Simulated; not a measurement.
# Yb2Cr2As2O2, PBE: a self-consistent calculation at fixed positions

Program: an electronic-structure code (development build), plane waves with its own PAW datasets. The cell is a known structure type with other elements put in, at an estimated volume. It was generated, and needn't be a real material.

## Input

Lengths are in Å, energies in eV and positions fractional. Keys for the starting density, mixing and convergence are left out.

```yaml
crystal:
  lattice:
    - [3.90026077, 0.0, 0.0]
    - [0.0, 3.90026077, 0.0]
    - [0.0, 0.0, 8.72007804]
  atoms:
    - { symbol: Yb, position: [0.25, 0.25, 0.1346], spin: 1.0 }
    - { symbol: Yb, position: [0.75, 0.75, 0.8654], spin: -1.0 }
    - { symbol: Cr, position: [0.75, 0.25, 0.5], spin: 3.0 }
    - { symbol: Cr, position: [0.25, 0.75, 0.5], spin: -3.0 }
    - { symbol: As, position: [0.25, 0.25, 0.6688] }
    - { symbol: As, position: [0.75, 0.75, 0.3312] }
    - { symbol: O, position: [0.75, 0.25, 0.0] }
    - { symbol: O, position: [0.25, 0.75, 0.0] }
kpoints:
  mp_grid: { grid: [5, 5, 2], shift: [0.0, 0.0, 0.5] }
magnetization:
  spin_polarized: true
scf:
  occupations: { method: fermi_dirac }
hamiltonian:
  pseudopotentials: { kind: paw }
  xc: pbe
basis:
  ecutwfc: 420
```

## Result

- Free energy: -45199.5816 eV per cell, -5649.9477 eV per atom (its zero depends on the PAW datasets)
- Energy extrapolated to zero smearing: -45199.3561 eV per cell
- Valence electrons: 118
- k-points at the start of the run: 9
- Spin: collinear
- Total spin moment of the cell: about 0.0 μB

Electrons near each atom are the smooth valence density's integral over a sphere (radii in Å: Yb 1.40, Cr 1.40, As 1.40, O 0.95). The spheres may overlap, only waves up to 11 Å⁻¹ are summed, and the values aren't ionic charges. The spin moments are the program's own, from other spheres that don't overlap.

| Atom | Electrons | Spin moment, μB |
|---|---|---|
| Yb 1 | 22.08 | 0.49 |
| Yb 2 | 22.08 | -0.49 |
| Cr 3 | 13.54 | 2.01 |
| Cr 4 | 13.54 | -2.01 |
| As 5 | 14.35 | 0.00 |
| As 6 | 14.35 | 0.00 |
| O 7 | 5.69 | -0.01 |
| O 8 | 5.69 | 0.01 |

Long-wave Fourier components of the smooth valence density, as its integral over the cell times exp(-iG·r), in electrons:

| h k l | d, Å | Re | Im |
|---|---|---|---|
| 0 0 1 | 8.720 | 1.43 | 0.00 |
| 0 0 2 | 4.360 | 16.1 | 0.00 |
| 0 1 1 | 3.560 | -7.40 | 0.00 |
| 0 1 -1 | 3.560 | 7.40 | 0.00 |
| 1 0 1 | 3.560 | -7.40 | 0.00 |
| 1 0 -1 | 3.560 | 7.40 | 0.00 |
| 0 1 2 | 2.907 | -48.7 | 0.00 |
| 0 1 -2 | 2.907 | 48.7 | 0.00 |
| 1 0 2 | 2.907 | -48.7 | 0.00 |
| 1 0 -2 | 2.907 | 48.7 | 0.00 |
| 0 0 3 | 2.907 | -16.2 | 0.00 |
| 1 1 0 | 2.758 | -23.9 | 0.00 |
| 1 -1 0 | 2.758 | 23.9 | 0.00 |
| 1 1 1 | 2.630 | -19.7 | 0.00 |

A later search on this cell and these settings reached a state 1.6 meV per atom lower, so the state above isn't the ground state.
